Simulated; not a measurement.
# O3ZrCa, revPBE0: a self-consistent calculation at fixed positions

Program: an electronic-structure code (development build), plane waves with its own PAW datasets. The cell is strained, with displaced atoms. It was generated, and needn't be a real material.

## Input

Lengths are in Å, energies in eV and positions fractional. Keys for the starting density, mixing and convergence are left out.

```yaml
crystal:
  lattice:
    - [3.998953, -0.134825, 0.043809]
    - [-0.134825, 4.085102, 0.037972]
    - [0.043809, 0.037972, 4.165823]
  atoms:
    - { symbol: O, position: [0.522232, 0.507565, 0.971506] }
    - { symbol: O, position: [0.006216, 0.474568, 0.52489] }
    - { symbol: O, position: [0.467707, 0.98549, 0.540107] }
    - { symbol: Zr, position: [0.533604, 0.523787, 0.506847] }
    - { symbol: Ca, position: [0.967701, 0.95597, 0.970792] }
kpoints:
  mp_grid: { grid: [3, 3, 3], shift: [0, 0, 0] }
magnetization:
  spin_polarized: false
scf:
  occupations: { method: fermi_dirac }
hamiltonian:
  pseudopotentials: { kind: paw }
  xc: revpbe0
basis:
  ecutwfc: 420
```

## Result

The hybrid ran on the mesh above. Its free energy and density were then corrected to a 5×5×4 mesh, by adding the change that a revPBE run showed between the two meshes.

- Free energy: -7722.1190 eV per cell, -1544.4238 eV per atom (its zero depends on the PAW datasets)
- Valence electrons: 40
- k-points at the start of the run: 14
- Spin: not polarised

Electrons near each atom are the smooth valence density's integral over a sphere (radii in Å: O 0.95, Zr 1.40, Ca 1.40). The spheres may overlap, only waves up to 11 Å⁻¹ are summed, and the values aren't ionic charges.

| Atom | Electrons |
|---|---|
| O 1 | 5.81 |
| O 2 | 5.84 |
| O 3 | 5.81 |
| Zr 4 | 10.89 |
| Ca 5 | 8.27 |

Long-wave Fourier components of the smooth valence density, as the integral over the cell of the density times exp(-iG·r), in electrons:

| h k l | d, Å | Re | Im |
|---|---|---|---|
| 0 0 1 | 4.165 | -6.25 | 4.79 |
| 0 1 0 | 4.078 | -6.35 | 2.94 |
| 1 0 0 | 3.992 | -5.96 | 2.45 |
| 1 -1 0 | 2.953 | 6.74 | -0.79 |
| 0 1 1 | 2.942 | 6.06 | 1.51 |
| 1 0 1 | 2.914 | 6.07 | 1.12 |
| 0 1 -1 | 2.886 | 6.63 | 0.78 |
| 1 0 -1 | 2.850 | 6.15 | 2.00 |
| 1 1 0 | 2.761 | 5.39 | -2.12 |
| 1 -1 1 | 2.412 | 11.4 | -0.57 |
| 1 -1 -1 | 2.406 | 11.1 | -0.92 |
| 1 1 1 | 2.333 | 10.7 | 4.37 |
| 1 1 -1 | 2.272 | 10.1 | 4.09 |
| 0 0 2 | 2.082 | 16.0 | -0.31 |

This state isn't known to be the ground state.
